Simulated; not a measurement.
# MoKRb2F6, PBE: a self-consistent calculation at fixed positions

Program: an electronic-structure code (development build), plane waves with its own PAW datasets. The cell matches entry 1527539 of the Crystallography Open Database, at 1.005 times its volume per atom.

## Input

Lengths are in Å, energies in eV and positions fractional. Keys for the starting density, mixing and convergence are left out.

```yaml
crystal:
  lattice:
    - [0.0, 4.463162, 4.463162]
    - [4.463162, 0.0, 4.463162]
    - [4.463162, 4.463162, 0.0]
  atoms:
    - { symbol: Mo, position: [0.0, 0.0, 0.0] }
    - { symbol: K, position: [0.5, 0.5, 0.5] }
    - { symbol: Rb, position: [0.25, 0.25, 0.25] }
    - { symbol: Rb, position: [0.75, 0.75, 0.75] }
    - { symbol: F, position: [0.773, 0.227, 0.227] }
    - { symbol: F, position: [0.227, 0.773, 0.227] }
    - { symbol: F, position: [0.227, 0.773, 0.773] }
    - { symbol: F, position: [0.773, 0.227, 0.773] }
    - { symbol: F, position: [0.227, 0.227, 0.773] }
    - { symbol: F, position: [0.773, 0.773, 0.227] }
kpoints:
  mp_grid: { grid: [4, 4, 4], shift: [0.0, 0.0, 0.0] }
magnetization:
  spin_polarized: false
scf:
  occupations: { method: fermi_dirac }
  lower_state_search: "off"
hamiltonian:
  pseudopotentials: { kind: paw }
  xc: pbe
basis:
  ecutwfc: 420
```

## Result

- Free energy: -17886.8170 eV per cell, -1788.6817 eV per atom (its zero depends on the PAW datasets)
- Energy extrapolated to zero smearing: -17886.6144 eV per cell
- Valence electrons: 83
- k-points at the start of the run: 8
- Spin: not polarised

Electrons near each atom are the smooth valence density's integral over a sphere (radii in Å: Mo 1.40, K 1.40, Rb 1.40, F 0.96). The spheres may overlap, only waves up to 11 Å⁻¹ are summed, and the values aren't ionic charges.

| Atom | Electrons |
|---|---|
| Mo 1 | 13.00 |
| K 2 | 7.99 |
| Rb 3 | 7.45 |
| Rb 4 | 7.45 |
| F 5 | 6.73 |
| F 6 | 6.73 |
| F 7 | 6.73 |
| F 8 | 6.73 |
| F 9 | 6.73 |
| F 10 | 6.73 |

Long-wave Fourier components of the smooth valence density, as its integral over the cell times exp(-iG·r), in electrons:

| h k l | d, Å | Re | Im |
|---|---|---|---|
| 0 0 1 | 5.154 | 9.54 | 0.00 |
| 0 1 0 | 5.154 | 9.54 | 0.00 |
| 1 0 0 | 5.154 | 9.54 | 0.00 |
| 1 1 1 | 5.154 | 9.54 | 0.00 |
| 0 1 1 | 4.463 | 18.1 | 0.00 |
| 1 0 1 | 4.463 | 18.1 | 0.00 |
| 1 1 0 | 4.463 | 18.1 | 0.00 |
| 0 1 -1 | 3.156 | 11.8 | 0.00 |
| 1 0 -1 | 3.156 | 11.8 | 0.00 |
| 1 1 2 | 3.156 | 11.8 | 0.00 |
| 1 -1 0 | 3.156 | 11.8 | 0.00 |
| 1 2 1 | 3.156 | 11.8 | 0.00 |
| 2 1 1 | 3.156 | 11.8 | 0.00 |
| 0 1 2 | 2.691 | 0.90 | 0.00 |

This state isn't known to be the ground state.
